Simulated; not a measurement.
# Cu2Sc2O4, r2SCAN +U: a self-consistent calculation at fixed positions

Program: an electronic-structure code (development build), plane waves with its own PAW datasets. The cell matches entry 4000157 of the Crystallography Open Database, at 0.989 times its volume per atom.

## Input

Lengths are in Å, energies in eV and positions fractional. Keys for the starting density, mixing and convergence are left out.

```yaml
crystal:
  lattice:
    - [3.20393278, 0.0, 0.0]
    - [-1.60196639, 2.77468967, 0.0]
    - [0.0, 0.0, 11.36513046]
  atoms:
    - { symbol: Cu, position: [0.3333, 0.6667, 0.25] }
    - { symbol: Cu, position: [0.6666, 0.3333, 0.75] }
    - { symbol: Sc, position: [0.0, 0.0, 0.0] }
    - { symbol: Sc, position: [0.0, 0.0, 0.5] }
    - { symbol: O, position: [0.3333, 0.6667, 0.08941] }
    - { symbol: O, position: [0.6666, 0.3333, 0.58941] }
    - { symbol: O, position: [0.3333, 0.6667, 0.41059] }
    - { symbol: O, position: [0.6667, 0.3334, 0.91059] }
kpoints:
  mp_grid: { grid: [6, 6, 2], shift: [0.0, 0.0, 0.5] }
magnetization:
  spin_polarized: false
scf:
  occupations: { method: fermi_dirac }
hamiltonian:
  pseudopotentials: { kind: paw }
  xc: r2scan
  hubbard:
    projectors: all-electron-ortho-atomic
    sites: [{ species: Cu, l: d, u_eff: 6.72 }]
basis:
  ecutwfc: 500
```

## Result

- Free energy: -19826.6652 eV per cell, -2478.3332 eV per atom (its zero depends on the PAW datasets)
- Energy extrapolated to zero smearing: -19826.6652 eV per cell
- Valence electrons: 84
- k-points at the start of the run: 36
- Spin: not polarised

Electrons near each atom are the smooth valence density's integral over a sphere (radii in Å: Cu 1.40, Sc 1.40, O 0.95). The spheres may overlap, only waves up to 11 Å⁻¹ are summed, and the values aren't ionic charges.

| Atom | Electrons |
|---|---|
| Cu 1 | 19.08 |
| Cu 2 | 19.08 |
| Sc 3 | 9.97 |
| Sc 4 | 9.97 |
| O 5 | 5.82 |
| O 6 | 5.82 |
| O 7 | 5.82 |
| O 8 | 5.82 |

Eigenvalues of the Hubbard occupation matrices (for one spin):

- Cu 1 3d: 0.90 1.00 1.00 1.00 1.00
- Cu 2 3d: 0.90 1.00 1.00 1.00 1.00

Long-wave Fourier components of the smooth valence density, as its integral over the cell times exp(-iG·r), in electrons:

| h k l | d, Å | Re | Im |
|---|---|---|---|
| 0 0 2 | 5.683 | -7.15 | 0.00 |
| 0 0 4 | 2.841 | 29.7 | 0.00 |
| 0 1 0 | 2.775 | -11.0 | 0.00 |
| 1 0 0 | 2.775 | -11.0 | -0.01 |
| 1 -1 0 | 2.775 | -11.0 | -0.01 |
| 0 1 1 | 2.696 | 31.8 | 0.00 |
| 0 1 -1 | 2.696 | -31.8 | 0.00 |
| 1 0 1 | 2.696 | -31.8 | -0.01 |
| 1 0 -1 | 2.696 | 31.8 | 0.01 |
| 1 -1 1 | 2.696 | 31.8 | 0.01 |
| 1 -1 -1 | 2.696 | -31.8 | -0.01 |
| 0 1 2 | 2.493 | 20.5 | 0.00 |
| 0 1 -2 | 2.493 | 20.5 | 0.00 |
| 1 0 2 | 2.493 | 20.5 | 0.01 |

This state isn't known to be the ground state.
